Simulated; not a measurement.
# N2Ti2Hg2, B3LYP: a self-consistent calculation at fixed positions

Program: an electronic-structure code (development build), plane waves with its own PAW datasets. The cell is a known structure type with other elements put in, then strained and with its atoms displaced. It was generated, and needn't be a real material.

## Input

Lengths are in Å, energies in eV and positions fractional. Keys for the starting density, mixing and convergence are left out.

```yaml
crystal:
  lattice:
    - [3.598505, -0.018646, 0.015221]
    - [-0.01663, 3.170577, 0.009381]
    - [0.034585, 0.023899, 7.962455]
  atoms:
    - { symbol: "N", position: [0.007883, 0.994063, 0.957198] }
    - { symbol: "N", position: [0.521412, 0.509943, 0.029248] }
    - { symbol: Ti, position: [0.012042, 0.476389, 0.083295], spin: 1.0 }
    - { symbol: Ti, position: [0.527195, 0.986152, 0.912055], spin: 1.0 }
    - { symbol: Hg, position: [0.009635, 0.991235, 0.319744] }
    - { symbol: Hg, position: [0.504168, 0.505069, 0.699081] }
kpoints:
  mp_grid: { grid: [3, 3, 1], shift: [0, 0, 0] }
magnetization:
  spin_polarized: true
scf:
  occupations: { method: cold, width: 0.0367 }
hamiltonian:
  pseudopotentials: { kind: paw }
  xc: b3lyp
total_charge: -1
basis:
  ecutwfc: 420
```

## Result

The hybrid ran on the mesh above. Its free energy and density were then corrected to a 5×6×3 mesh, by adding the change that a BLYP run showed between the two meshes.

- Free energy: -33421.6719 eV per cell, -5570.2787 eV per atom (its zero depends on the PAW datasets)
- Valence electrons: 75
- k-points at the start of the run: 5
- Spin: collinear
- Total spin moment of the cell: about 0.0 μB

Electrons near each atom are the smooth valence density's integral over a sphere (radii in Å: N 1.02, Ti 1.40, Hg 1.40). The spheres may overlap, only waves up to 11 Å⁻¹ are summed, and the values aren't ionic charges. The spin moments are the program's own, from other spheres that don't overlap.

| Atom | Electrons | Spin moment, μB |
|---|---|---|
| N 1 | 5.48 | 0.01 |
| N 2 | 5.51 | 0.01 |
| Ti 3 | 12.94 | 0.01 |
| Ti 4 | 13.45 | 0.01 |
| Hg 5 | 18.89 | 0.01 |
| Hg 6 | 19.02 | 0.01 |

Long-wave Fourier components of the smooth valence density, as its integral over the cell times exp(-iG·r), in electrons:

| h k l | d, Å | Re | Im |
|---|---|---|---|
| 0 0 1 | 7.962 | 14.5 | 1.48 |
| 0 0 2 | 3.981 | -6.15 | 3.49 |
| 1 0 0 | 3.598 | 0.08 | 0.65 |
| 1 0 1 | 3.290 | -3.27 | -30.1 |
| 1 0 -1 | 3.268 | 0.59 | 32.3 |
| 0 1 0 | 3.170 | 0.08 | 1.03 |
| 0 1 1 | 2.952 | -2.07 | -14.3 |
| 0 1 -1 | 2.939 | -0.81 | 13.3 |
| 1 0 2 | 2.681 | 1.49 | 7.18 |
| 1 0 -2 | 2.658 | 2.49 | -5.64 |
| 0 0 3 | 2.654 | 24.4 | -2.95 |
| 0 1 2 | 2.487 | -0.35 | 26.9 |
| 0 1 -2 | 2.473 | 2.65 | -27.9 |
| 1 -1 0 | 2.391 | 13.9 | 1.33 |

This state isn't known to be the ground state. A hybrid can settle in a wrong state on a partly filled d or f shell, so these values are doubtful.
